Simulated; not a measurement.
# AuCrS2, r2SCAN0: a self-consistent calculation at fixed positions

Program: an electronic-structure code (development build), plane waves with its own PAW datasets. The cell matches entry 1510099 of the Crystallography Open Database, at 0.973 times its volume per atom.

## Input

Lengths are in Å, energies in eV and positions fractional. Keys for the starting density, mixing and convergence are left out.

```yaml
crystal:
  lattice:
    - [1.72502743, 0.99594166, 7.08808289]
    - [-1.72502743, 0.99594166, 7.08808289]
    - [0.0, -1.99189324, 7.08808289]
  atoms:
    - { symbol: Au, position: [0.8327, 0.8328, 0.8327], spin: 0.0 }
    - { symbol: Cr, position: [0.3333, 0.3333, 0.3333], spin: 3.0 }
    - { symbol: S, position: [0.9403, 0.9404, 0.9403], spin: 0.0 }
    - { symbol: S, position: [0.7253, 0.7254, 0.7253], spin: 0.0 }
kpoints:
  mp_grid: { grid: [4, 4, 4], shift: [0, 0, 0] }
magnetization:
  spin_polarized: true
scf:
  occupations: { method: fermi_dirac }
hamiltonian:
  pseudopotentials: { kind: paw }
  xc: r2scan0
basis:
  ecutwfc: 500
```

## Result

The hybrid ran on the mesh above. Its free energy and density were then corrected to a 6×6×6 mesh, by adding the change that an r2SCAN run showed between the two meshes.

- Free energy: -18356.0739 eV per cell, -4589.0185 eV per atom (its zero depends on the PAW datasets)
- Valence electrons: 45
- k-points at the start of the run: 24
- Spin: collinear
- Total spin moment of the cell: about 3.0 μB

Electrons near each atom are the smooth valence density's integral over a sphere (radii in Å: Au 1.40, Cr 1.40, S 1.32). The spheres may overlap, only waves up to 11 Å⁻¹ are summed, and the values aren't ionic charges. The spin moments are the program's own, from other spheres that don't overlap.

| Atom | Electrons | Spin moment, μB |
|---|---|---|
| Au 1 | 17.96 | -0.01 |
| Cr 2 | 13.57 | 2.78 |
| S 3 | 5.66 | -0.06 |
| S 4 | 5.67 | -0.06 |

Long-wave Fourier components of the smooth valence density, as its integral over the cell times exp(-iG·r), in electrons:

| h k l | d, Å | Re | Im |
|---|---|---|---|
| 1 1 1 | 7.088 | 0.06 | -0.14 |
| 2 2 2 | 3.544 | 19.5 | 0.24 |
| 0 0 1 | 2.959 | 3.11 | 5.50 |
| 1 0 0 | 2.959 | 3.11 | 5.50 |
| 0 1 0 | 2.959 | 3.12 | 5.50 |
| 1 0 1 | 2.876 | -10.8 | 18.5 |
| 1 1 0 | 2.876 | -10.8 | 18.5 |
| 0 1 1 | 2.876 | -10.8 | 18.5 |
| 1 1 2 | 2.605 | -7.41 | -13.1 |
| 2 1 1 | 2.605 | -7.41 | -13.1 |
| 1 2 1 | 2.605 | -7.42 | -13.1 |
| 2 1 2 | 2.445 | -0.78 | 1.60 |
| 2 2 1 | 2.445 | -0.78 | 1.59 |
| 1 2 2 | 2.445 | -0.78 | 1.59 |

This state isn't known to be the ground state. A hybrid can settle in a wrong state on a partly filled d or f shell, so these values are doubtful.
